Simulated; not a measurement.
# RhZn, PBE0: a self-consistent calculation at fixed positions

Program: an electronic-structure code (development build), plane waves with its own PAW datasets. The cell is a known structure type with other elements put in, then strained and with its atoms displaced. It was generated, and needn't be a real material.

## Input

Lengths are in Å, energies in eV and positions fractional. Keys for the starting density, mixing and convergence are left out.

```yaml
crystal:
  lattice:
    - [2.884792, -0.068629, -0.013464]
    - [-0.068629, 2.977006, 0.007487]
    - [-0.013464, 0.007487, 2.953811]
  atoms:
    - { symbol: Rh, position: [0.99606, 0.035657, 0.017601] }
    - { symbol: Zn, position: [0.521576, 0.495655, 0.534651] }
kpoints:
  mp_grid: { grid: [5, 4, 4], shift: [0, 0, 0] }
magnetization:
  spin_polarized: false
scf:
  occupations: { method: methfessel_paxton, width: 0.0234 }
hamiltonian:
  pseudopotentials: { kind: paw }
  xc: pbe0
basis:
  ecutwfc: 420
```

## Result

The hybrid ran on the mesh above. Its free energy and density were then corrected to a 6×6×6 mesh, by adding the change that a PBE run showed between the two meshes.

- Free energy: -9724.0861 eV per cell, -4862.0430 eV per atom (its zero depends on the PAW datasets)
- Valence electrons: 29
- k-points at the start of the run: 42
- Spin: not polarised

Electrons near each atom are the smooth valence density's integral over a sphere (radii in Å: Rh 1.40, Zn 1.40). The spheres may overlap, only waves up to 11 Å⁻¹ are summed, and the values aren't ionic charges.

| Atom | Electrons |
|---|---|
| Rh 1 | 16.57 |
| Zn 2 | 11.87 |

Long-wave Fourier components of the smooth valence density, as its integral over the cell times exp(-iG·r), in electrons:

| h k l | d, Å | Re | Im |
|---|---|---|---|
| 0 1 0 | 2.974 | 1.97 | -2.62 |
| 0 0 1 | 2.954 | 2.36 | 0.65 |
| 1 0 0 | 2.882 | 2.16 | 1.39 |
| 1 -1 0 | 2.120 | 13.7 | 0.70 |
| 0 1 1 | 2.101 | 13.3 | -3.61 |
| 0 1 -1 | 2.091 | 13.5 | 0.81 |
| 1 0 -1 | 2.072 | 13.5 | 1.49 |
| 1 0 1 | 2.054 | 13.0 | -2.86 |
| 1 1 0 | 2.023 | 13.1 | -2.04 |
| 1 -1 -1 | 1.731 | -0.77 | 1.52 |
| 1 -1 1 | 1.714 | -0.14 | 2.78 |
| 1 1 -1 | 1.672 | -0.60 | -1.02 |
| 1 1 1 | 1.667 | -0.56 | 0.27 |
| 0 2 0 | 1.487 | 8.13 | -1.33 |

This state isn't known to be the ground state.
